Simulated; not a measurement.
# Pd2YbSi2, a composed functional: a self-consistent calculation at fixed positions

Program: an electronic-structure code (development build), plane waves with its own PAW datasets. The cell is strained, with displaced atoms. It was generated, and needn't be a real material.

## Input

Lengths are in Å, energies in eV and positions fractional. Keys for the starting density, mixing and convergence are left out.

```yaml
crystal:
  lattice:
    - [-0.014209, 4.079484, -0.026433]
    - [4.11445, -0.014209, -0.016451]
    - [2.069938, 2.06448, -5.01756]
  atoms:
    - { symbol: Pd, position: [0.75273, 0.252824, 0.504071] }
    - { symbol: Pd, position: [0.236159, 0.734357, 0.510467] }
    - { symbol: Yb, position: [0.018469, 0.003999, 0.998058] }
    - { symbol: Si, position: [0.373244, 0.409196, 0.23679] }
    - { symbol: Si, position: [0.631416, 0.61795, 0.757824] }
kpoints:
  mp_grid: { grid: [3, 3, 2], shift: [0, 0, 0] }
magnetization:
  spin_polarized: false
scf:
  occupations: { method: fermi_dirac, width: 0.0315 }
hamiltonian:
  pseudopotentials: { kind: paw }
  xc:
    exchange: pbe
    correlation: pbe
    exx: { coeff: 0.461, omega: 0.332 }
basis:
  ecutwfc: 420
```

## Result

The hybrid ran on the mesh above. Its free energy and density were then corrected to a 5×5×4 mesh, by adding the change that a PBE run showed between the two meshes.

- Free energy: -29025.6250 eV per cell, -5805.1250 eV per atom (its zero depends on the PAW datasets)
- Valence electrons: 68
- k-points at the start of the run: 10
- Spin: not polarised

Electrons near each atom are the smooth valence density's integral over a sphere (radii in Å: Pd 1.40, Yb 1.40, Si 1.40). The spheres may overlap, only waves up to 11 Å⁻¹ are summed, and the values aren't ionic charges.

| Atom | Electrons |
|---|---|
| Pd 1 | 17.70 |
| Pd 2 | 17.72 |
| Yb 3 | 22.16 |
| Si 4 | 3.67 |
| Si 5 | 3.78 |

Long-wave Fourier components of the smooth valence density, as its integral over the cell times exp(-iG·r), in electrons:

| h k l | d, Å | Re | Im |
|---|---|---|---|
| 0 0 1 | 4.996 | -9.64 | 1.66 |
| 0 1 1 | 3.815 | 17.3 | -0.08 |
| 1 0 1 | 3.794 | 14.9 | -1.94 |
| 0 1 0 | 3.794 | 14.2 | -0.29 |
| 1 0 0 | 3.760 | 17.4 | -2.07 |
| 1 -1 0 | 2.907 | -4.74 | -1.21 |
| 1 1 1 | 2.887 | -4.66 | -2.92 |
| 0 1 2 | 2.599 | 15.6 | -0.04 |
| 1 0 2 | 2.596 | 16.0 | -1.39 |
| 0 1 -1 | 2.579 | 17.2 | -0.48 |
| 1 0 -1 | 2.564 | 14.1 | -2.06 |
| 1 -1 1 | 2.516 | 34.8 | -2.15 |
| 1 1 2 | 2.515 | 34.5 | -2.02 |
| 1 -1 -1 | 2.509 | 34.4 | -0.73 |

This state isn't known to be the ground state.
